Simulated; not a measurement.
# La4F4Te4, a composed functional: a self-consistent calculation at fixed positions

Program: an electronic-structure code (development build), plane waves with its own PAW datasets. The cell is a known structure type with other elements put in, at an estimated volume, with no exact symmetry. It was generated, and needn't be a real material.

## Input

Lengths are in Å, energies in eV and positions fractional. Keys for the starting density, mixing and convergence are left out.

```yaml
crystal:
  lattice:
    - [7.46325949, 0.04787265, -0.04260584]
    - [0.02549074, 3.93919365, 0.04693789]
    - [-0.05599901, 0.11586168, 9.79360988]
  atoms:
    - { symbol: La, position: [0.224055, 0.248712, 0.342228] }
    - { symbol: La, position: [0.274501, 0.758137, 0.848364] }
    - { symbol: La, position: [0.723837, 0.245394, 0.156057] }
    - { symbol: La, position: [0.781806, 0.758668, 0.65247] }
    - { symbol: F, position: [0.088526, 0.242978, 0.037542] }
    - { symbol: F, position: [0.408359, 0.752743, 0.535969] }
    - { symbol: F, position: [0.585789, 0.24778, 0.461064] }
    - { symbol: F, position: [0.910829, 0.750163, 0.965082] }
    - { symbol: Te, position: [0.090538, 0.254917, 0.651612] }
    - { symbol: Te, position: [0.401189, 0.747488, 0.151448] }
    - { symbol: Te, position: [0.598349, 0.235921, 0.854244] }
    - { symbol: Te, position: [0.915458, 0.778883, 0.348119] }
kpoints:
  mp_grid: { grid: [3, 5, 2], shift: [0.5, 0.0, 0.5] }
magnetization:
  spin_polarized: false
scf:
  occupations: { method: fermi_dirac }
  lower_state_search: "off"
hamiltonian:
  pseudopotentials: { kind: paw }
  xc: { exchange: { b88: 0.2, rpbe: 0.8 }, correlation: pbe }
basis:
  ecutwfc: 420
```

## Result

- Free energy: -56270.8603 eV per cell, -4689.2384 eV per atom (its zero depends on the PAW datasets)
- Energy extrapolated to zero smearing: -56270.8562 eV per cell
- Valence electrons: 136
- k-points at the start of the run: 15
- Spin: not polarised

Electrons near each atom are the smooth valence density's integral over a sphere (radii in Å: La 1.40, F 0.96, Te 1.40). The spheres may overlap, only waves up to 11 Å⁻¹ are summed, and the values aren't ionic charges.

| Atom | Electrons |
|---|---|
| La 1 | 8.21 |
| La 2 | 8.18 |
| La 3 | 8.19 |
| La 4 | 8.19 |
| F 5 | 6.63 |
| F 6 | 6.62 |
| F 7 | 6.62 |
| F 8 | 6.62 |
| Te 9 | 14.37 |
| Te 10 | 14.37 |
| Te 11 | 14.34 |
| Te 12 | 14.39 |

Long-wave Fourier components of the smooth valence density, as its integral over the cell times exp(-iG·r), in electrons:

| h k l | d, Å | Re | Im |
|---|---|---|---|
| 0 0 1 | 9.791 | 0.63 | -0.91 |
| 1 0 0 | 7.462 | 1.48 | -0.77 |
| 1 0 -1 | 5.969 | -6.74 | 0.04 |
| 1 0 1 | 5.902 | -8.85 | 0.70 |
| 0 0 2 | 4.896 | -2.91 | 0.26 |
| 1 0 -2 | 4.115 | 7.52 | 1.11 |
| 1 0 2 | 4.072 | -9.78 | -0.11 |
| 0 1 0 | 3.938 | 3.88 | -0.15 |
| 2 0 0 | 3.731 | 7.92 | 0.14 |
| 0 1 1 | 3.684 | 12.2 | -0.96 |
| 0 1 -1 | 3.624 | -12.8 | 0.55 |
| 1 1 0 | 3.502 | 2.20 | 2.16 |
| 2 0 -1 | 3.500 | -22.8 | 0.05 |
| 2 0 1 | 3.473 | 19.5 | -1.03 |

This state isn't known to be the ground state.
